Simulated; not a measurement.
# NaRuF6, LDA: a self-consistent calculation at fixed positions

Program: an electronic-structure code (development build), plane waves with its own PAW datasets. The cell is a known structure type with other elements put in, at an estimated volume. It was generated, and needn't be a real material.

## Input

Lengths are in Å, energies in eV and positions fractional. Keys for the starting density, mixing and convergence are left out.

```yaml
crystal:
  lattice:
    - [3.40784568, 1.96751657, 2.24902084]
    - [-3.40784568, 1.96751657, 2.24902084]
    - [0.0, -3.9350411, 2.24902084]
  atoms:
    - { symbol: Na, position: [0.5, 0.50001, 0.5] }
    - { symbol: Ru, position: [0.0, 0.0, 0.0] }
    - { symbol: F, position: [0.2673, 0.2254, 0.9216] }
    - { symbol: F, position: [0.9216, 0.2673, 0.2254] }
    - { symbol: F, position: [0.2254, 0.9216, 0.2673] }
    - { symbol: F, position: [0.7327, 0.7746, 0.0784] }
    - { symbol: F, position: [0.0784, 0.7327, 0.7746] }
    - { symbol: F, position: [0.7746, 0.0784, 0.7327] }
kpoints:
  mp_grid: { grid: [4, 4, 4], shift: [0.0, 0.0, 0.0] }
magnetization:
  spin_polarized: false
scf:
  occupations: { method: fermi_dirac }
  lower_state_search: "off"
hamiltonian:
  pseudopotentials: { kind: paw }
  xc: lda
basis:
  ecutwfc: 420
```

## Result

- Free energy: -11975.2691 eV per cell, -1496.9086 eV per atom (its zero depends on the PAW datasets)
- Energy extrapolated to zero smearing: -11975.1176 eV per cell
- Valence electrons: 67
- k-points at the start of the run: 14
- Spin: not polarised

Electrons near each atom are the smooth valence density's integral over a sphere (radii in Å: Na 1.40, Ru 1.40, F 0.96). The spheres may overlap, only waves up to 11 Å⁻¹ are summed, and the values aren't ionic charges.

| Atom | Electrons |
|---|---|
| Na 1 | 8.14 |
| Ru 2 | 22.84 |
| F 3 | 7.06 |
| F 4 | 7.06 |
| F 5 | 7.06 |
| F 6 | 7.06 |
| F 7 | 7.06 |
| F 8 | 7.06 |

Long-wave Fourier components of the smooth valence density, as the integral over the cell of the density times exp(-iG·r), in electrons:

| h k l | d, Å | Re | Im |
|---|---|---|---|
| 0 0 1 | 4.442 | 16.2 | 0.00 |
| 1 0 0 | 4.442 | 16.2 | 0.00 |
| 0 1 0 | 4.442 | 16.2 | 0.00 |
| 1 0 -1 | 3.408 | 18.0 | 0.00 |
| 1 -1 0 | 3.408 | 18.0 | 0.00 |
| 0 1 -1 | 3.408 | 18.0 | 0.00 |
| 0 1 1 | 2.929 | 15.5 | 0.00 |
| 1 0 1 | 2.929 | 15.5 | 0.00 |
| 1 1 0 | 2.929 | 15.5 | 0.00 |
| 1 -1 1 | 2.704 | 10.5 | 0.00 |
| 1 -1 -1 | 2.704 | 10.5 | 0.00 |
| 1 1 -1 | 2.704 | 10.5 | 0.00 |
| 1 1 1 | 2.249 | -21.9 | 0.00 |
| 0 0 2 | 2.221 | 0.36 | 0.00 |

This state isn't known to be the ground state.
